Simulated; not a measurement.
# Ni4Te8, r2SCAN: a self-consistent calculation at fixed positions

Program: an electronic-structure code (development build), plane waves with its own PAW datasets. The cell is a known structure type with other elements put in, at an estimated volume. It was generated, and needn't be a real material.

## Input

Lengths are in Å, energies in eV and positions fractional. Keys for the starting density, mixing and convergence are left out.

```yaml
crystal:
  lattice:
    - [6.396853, 0.0, 0.0]
    - [0.0, 6.396853, 0.0]
    - [0.0, 0.0, 6.396853]
  atoms:
    - { symbol: Ni, position: [0.0, 0.0, 0.0] }
    - { symbol: Ni, position: [0.5, 0.0, 0.5] }
    - { symbol: Ni, position: [0.5, 0.5, 0.0] }
    - { symbol: Ni, position: [0.0, 0.5, 0.5] }
    - { symbol: Te, position: [0.381, 0.381, 0.381] }
    - { symbol: Te, position: [0.119, 0.619, 0.881] }
    - { symbol: Te, position: [0.881, 0.119, 0.619] }
    - { symbol: Te, position: [0.619, 0.881, 0.119] }
    - { symbol: Te, position: [0.619, 0.619, 0.619] }
    - { symbol: Te, position: [0.881, 0.381, 0.119] }
    - { symbol: Te, position: [0.119, 0.881, 0.381] }
    - { symbol: Te, position: [0.381, 0.119, 0.881] }
kpoints:
  mp_grid: { grid: [3, 3, 3], shift: [0.5, 0.5, 0.5] }
magnetization:
  spin_polarized: false
scf:
  occupations: { method: fermi_dirac }
  lower_state_search: "off"
hamiltonian:
  pseudopotentials: { kind: paw }
  xc: r2scan
basis:
  ecutwfc: 500
```

## Result

- Free energy: -79340.9346 eV per cell, -6611.7445 eV per atom (its zero depends on the PAW datasets)
- Energy extrapolated to zero smearing: -79340.8165 eV per cell
- Valence electrons: 200
- k-points at the start of the run: 4
- Spin: not polarised

Electrons near each atom are the smooth valence density's integral over a sphere (radii in Å: Ni 1.38, Te 1.40). The spheres may overlap, only waves up to 11 Å⁻¹ are summed, and the values aren't ionic charges.

| Atom | Electrons |
|---|---|
| Ni 1 | 17.62 |
| Ni 2 | 17.62 |
| Ni 3 | 17.62 |
| Ni 4 | 17.62 |
| Te 5 | 14.20 |
| Te 6 | 14.20 |
| Te 7 | 14.20 |
| Te 8 | 14.20 |
| Te 9 | 14.20 |
| Te 10 | 14.20 |
| Te 11 | 14.20 |
| Te 12 | 14.20 |

Long-wave Fourier components of the smooth valence density, as its integral over the cell times exp(-iG·r), in electrons:

| h k l | d, Å | Re | Im |
|---|---|---|---|
| 1 1 1 | 3.693 | 25.0 | 0.00 |
| 1 1 -1 | 3.693 | 25.0 | 0.00 |
| 1 -1 1 | 3.693 | 25.0 | 0.00 |
| 1 -1 -1 | 3.693 | 25.0 | 0.00 |
| 0 0 2 | 3.198 | 62.2 | 0.00 |
| 0 2 0 | 3.198 | 62.2 | 0.00 |
| 2 0 0 | 3.198 | 62.2 | 0.00 |
| 0 2 1 | 2.861 | 48.7 | 0.00 |
| 0 2 -1 | 2.861 | -48.7 | 0.00 |
| 1 0 2 | 2.861 | 48.7 | 0.00 |
| 1 0 -2 | 2.861 | -48.7 | 0.00 |
| 2 1 0 | 2.861 | 48.7 | 0.00 |
| 2 -1 0 | 2.861 | -48.7 | 0.00 |
| 1 1 2 | 2.611 | -32.7 | 0.00 |

This state isn't known to be the ground state.
